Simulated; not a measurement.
# O12Ti4B4, PBE +U: a self-consistent calculation at fixed positions

Program: an electronic-structure code (development build), plane waves with its own PAW datasets. The cell is a slab in vacuum. It was generated, and needn't be a real material.

## Input

Lengths are in Å, energies in eV and positions fractional. Keys for the starting density, mixing and convergence are left out.

```yaml
crystal:
  lattice:
    - [4.633408, 0.0, 0.0]
    - [2.215039, 4.112818, 0.0]
    - [0.0, 0.0, 25.82888741]
  atoms:
    - { symbol: O, position: [0.728013, 0.057799, 0.42618091] }
    - { symbol: O, position: [0.390786, 0.743524, 0.6230959] }
    - { symbol: O, position: [0.313287, 0.770472, 0.42671052] }
    - { symbol: O, position: [0.988346, 0.454302, 0.62142415] }
    - { symbol: O, position: [0.040078, 0.339736, 0.42650226] }
    - { symbol: O, position: [0.698439, 0.03654, 0.62274817] }
    - { symbol: O, position: [0.988372, 0.711865, 0.3290889] }
    - { symbol: O, position: [0.650968, 0.40591, 0.52604157] }
    - { symbol: O, position: [0.401695, 0.000838, 0.33070127] }
    - { symbol: O, position: [0.060131, 0.694668, 0.52534423] }
    - { symbol: O, position: [0.701648, 0.426373, 0.32958175] }
    - { symbol: O, position: [0.357627, 0.105934, 0.52692268] }
    - { symbol: Ti, position: [0.707834, 0.737387, 0.47755164], spin: 1.0 }
    - { symbol: Ti, position: [0.365661, 0.398731, 0.67091111], spin: 1.0 }
    - { symbol: Ti, position: [0.367761, 0.387209, 0.37990457], spin: 1.0 }
    - { symbol: Ti, position: [0.019451, 0.093567, 0.57523074], spin: 1.0 }
    - { symbol: B, position: [0.048368, 0.050298, 0.4290796] }
    - { symbol: B, position: [0.690451, 0.747311, 0.62260399] }
    - { symbol: B, position: [0.695495, 0.71791, 0.33191785] }
    - { symbol: B, position: [0.349655, 0.396281, 0.52523303] }
kpoints:
  mp_grid: { grid: [5, 5, 1], shift: [0.5, 0.0, 0.0] }
magnetization:
  spin_polarized: true
scf:
  occupations: { method: fermi_dirac, width: 0.025 }
hamiltonian:
  pseudopotentials: { kind: paw }
  xc: pbe
  hubbard:
    sites: [{ species: Ti, l: d, u_eff: 5.68 }]
    projectors: all-electron-ortho-atomic
efield:
  axis: 3
  dipole_correction: true
basis:
  ecutwfc: 420
```

## Result

- Free energy: -17434.2529 eV per cell, -871.7126 eV per atom (its zero depends on the PAW datasets)
- Energy extrapolated to zero smearing: -17434.2489 eV per cell
- Valence electrons: 132
- k-points at the start of the run: 13
- Spin: collinear
- Total spin moment of the cell: about 4.8 μB

Electrons near each atom are the smooth valence density's integral over a sphere (radii in Å: O 0.95, Ti 1.40, B 1.15). The spheres may overlap, only waves up to 11 Å⁻¹ are summed, and the values aren't ionic charges. The spin moments are the program's own, from other spheres that don't overlap.

| Atom | Electrons | Spin moment, μB |
|---|---|---|
| O 1 | 5.88 | -0.01 |
| O 2 | 5.91 | 0.00 |
| O 3 | 5.99 | 0.00 |
| O 4 | 5.92 | 0.00 |
| O 5 | 5.96 | 0.00 |
| O 6 | 5.95 | 0.00 |
| O 7 | 5.77 | 0.12 |
| O 8 | 5.91 | -0.01 |
| O 9 | 5.74 | 0.11 |
| O 10 | 5.92 | -0.01 |
| O 11 | 5.78 | 0.09 |
| O 12 | 5.98 | -0.01 |
| Ti 13 | 11.03 | 0.72 |
| Ti 14 | 10.82 | 1.35 |
| Ti 15 | 10.90 | 0.01 |
| Ti 16 | 11.15 | 0.74 |
| B 17 | 5.51 | 0.00 |
| B 18 | 5.17 | 0.01 |
| B 19 | 5.59 | 0.00 |
| B 20 | 5.23 | 0.00 |

Long-wave Fourier components of the smooth valence density, as the integral over the cell of the density times exp(-iG·r), in electrons:

| h k l | d, Å | Re | Im |
|---|---|---|---|
| 0 0 1 | 25.829 | -101 | -3.68 |
| 0 0 2 | 12.914 | 33.8 | 2.21 |
| 0 0 3 | 8.610 | 18.4 | 3.16 |
| 0 0 4 | 6.457 | -26.4 | -5.64 |
| 0 0 5 | 5.166 | 4.29 | 1.05 |
| 0 0 6 | 4.305 | 14.0 | 5.79 |
| 0 1 0 | 4.113 | -7.15 | -2.22 |
| 1 0 0 | 4.079 | -6.01 | -2.62 |
| 0 1 1 | 4.062 | 6.95 | 0.80 |
| 0 1 -1 | 4.062 | -2.27 | 0.81 |
| 1 0 1 | 4.029 | 5.66 | 1.35 |
| 1 0 -1 | 4.029 | -2.05 | -0.74 |
| 1 1 0 | 3.994 | -4.40 | 6.54 |
| 1 1 1 | 3.947 | 0.46 | 1.68 |

This state isn't known to be the ground state.
